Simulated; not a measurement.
# TbGe6Nb6, a composed functional +U: a self-consistent calculation at fixed positions

Program: an electronic-structure code (development build), plane waves with its own PAW datasets. The cell is disordered. It was generated, and needn't be a real material.

## Input

Lengths are in Å, energies in eV and positions fractional. Keys for the starting density, mixing and convergence are left out.

```yaml
crystal:
  lattice:
    - [5.554931, -0.40377, -1.075399]
    - [-0.126024, 5.992005, -0.021322]
    - [-0.505833, 1.619008, 7.194517]
  atoms:
    - { symbol: Tb, position: [0.802272, 0.561705, 0.371296] }
    - { symbol: Ge, position: [0.818768, 0.658451, 0.723465] }
    - { symbol: Ge, position: [0.143326, 0.293725, 0.794964] }
    - { symbol: Ge, position: [0.841407, 0.814774, 0.990223] }
    - { symbol: Ge, position: [0.833266, 0.057867, 0.645875] }
    - { symbol: Ge, position: [0.497918, 0.525821, 0.865278] }
    - { symbol: Ge, position: [0.791578, 0.241474, 0.907639] }
    - { symbol: Nb, position: [0.679303, 0.062616, 0.281854] }
    - { symbol: Nb, position: [0.362608, 0.908334, 0.911021] }
    - { symbol: Nb, position: [0.395215, 0.831632, 0.551236] }
    - { symbol: Nb, position: [0.450304, 0.29767, 0.590286] }
    - { symbol: Nb, position: [0.253332, 0.58604, 0.224829] }
    - { symbol: Nb, position: [0.157647, 0.117277, 0.199541] }
kpoints:
  mp_grid: { grid: [4, 3, 3], shift: [0.5, 0.0, 0.5] }
magnetization:
  spin_polarized: false
scf:
  occupations: { method: cold, width: 0.0209 }
hamiltonian:
  pseudopotentials: { kind: paw }
  xc: { exchange: pbe, correlation: lyp }
  hubbard:
    projectors: all-electron-ortho-atomic
    sites: [{ species: Nb, l: d, u: 3.49, j: 0.5 }]
basis:
  ecutwfc: 420
```

## Result

- Free energy: -62970.8161 eV per cell, -4843.9089 eV per atom (its zero depends on the PAW datasets)
- Energy extrapolated to zero smearing: -62970.8161 eV per cell
- Valence electrons: 181
- k-points at the start of the run: 18
- Spin: not polarised

Electrons near each atom are the smooth valence density's integral over a sphere (radii in Å: Tb 1.40, Ge 1.40, Nb 1.40). The spheres may overlap, only waves up to 11 Å⁻¹ are summed, and the values aren't ionic charges.

| Atom | Electrons |
|---|---|
| Tb 1 | 17.08 |
| Ge 2 | 13.58 |
| Ge 3 | 13.51 |
| Ge 4 | 13.43 |
| Ge 5 | 13.58 |
| Ge 6 | 13.60 |
| Ge 7 | 13.62 |
| Nb 8 | 11.34 |
| Nb 9 | 11.50 |
| Nb 10 | 11.56 |
| Nb 11 | 11.64 |
| Nb 12 | 11.35 |
| Nb 13 | 11.38 |

Eigenvalues of the Hubbard occupation matrices (for one spin):

- Nb 8 4d: 0.22 0.28 0.42 0.58 0.61
- Nb 9 4d: 0.29 0.34 0.46 0.53 0.57
- Nb 10 4d: 0.30 0.35 0.42 0.52 0.58
- Nb 11 4d: 0.34 0.40 0.44 0.49 0.55
- Nb 12 4d: 0.27 0.33 0.39 0.55 0.58
- Nb 13 4d: 0.30 0.34 0.41 0.50 0.61

Long-wave Fourier components of the smooth valence density, as its integral over the cell times exp(-iG·r), in electrons:

| h k l | d, Å | Re | Im |
|---|---|---|---|
| 0 0 1 | 6.978 | 6.28 | 23.0 |
| 0 1 0 | 5.847 | -0.47 | 0.33 |
| 1 0 0 | 5.463 | -2.55 | 21.8 |
| 0 1 1 | 5.003 | 12.4 | -1.90 |
| 1 0 -1 | 4.957 | 15.5 | 0.30 |
| 1 -1 -1 | 4.156 | 14.2 | -4.86 |
| 0 1 -1 | 4.095 | -3.25 | 1.51 |
| 1 -1 0 | 4.064 | 12.5 | 5.23 |
| 1 1 0 | 3.923 | -3.36 | -5.29 |
| 1 0 1 | 3.852 | -0.50 | -8.63 |
| 1 1 -1 | 3.492 | 3.97 | -4.47 |
| 0 0 2 | 3.489 | -16.9 | 17.5 |
| 1 0 -2 | 3.353 | 1.03 | 10.5 |
| 1 1 1 | 3.352 | 11.8 | 2.11 |

This state isn't known to be the ground state.
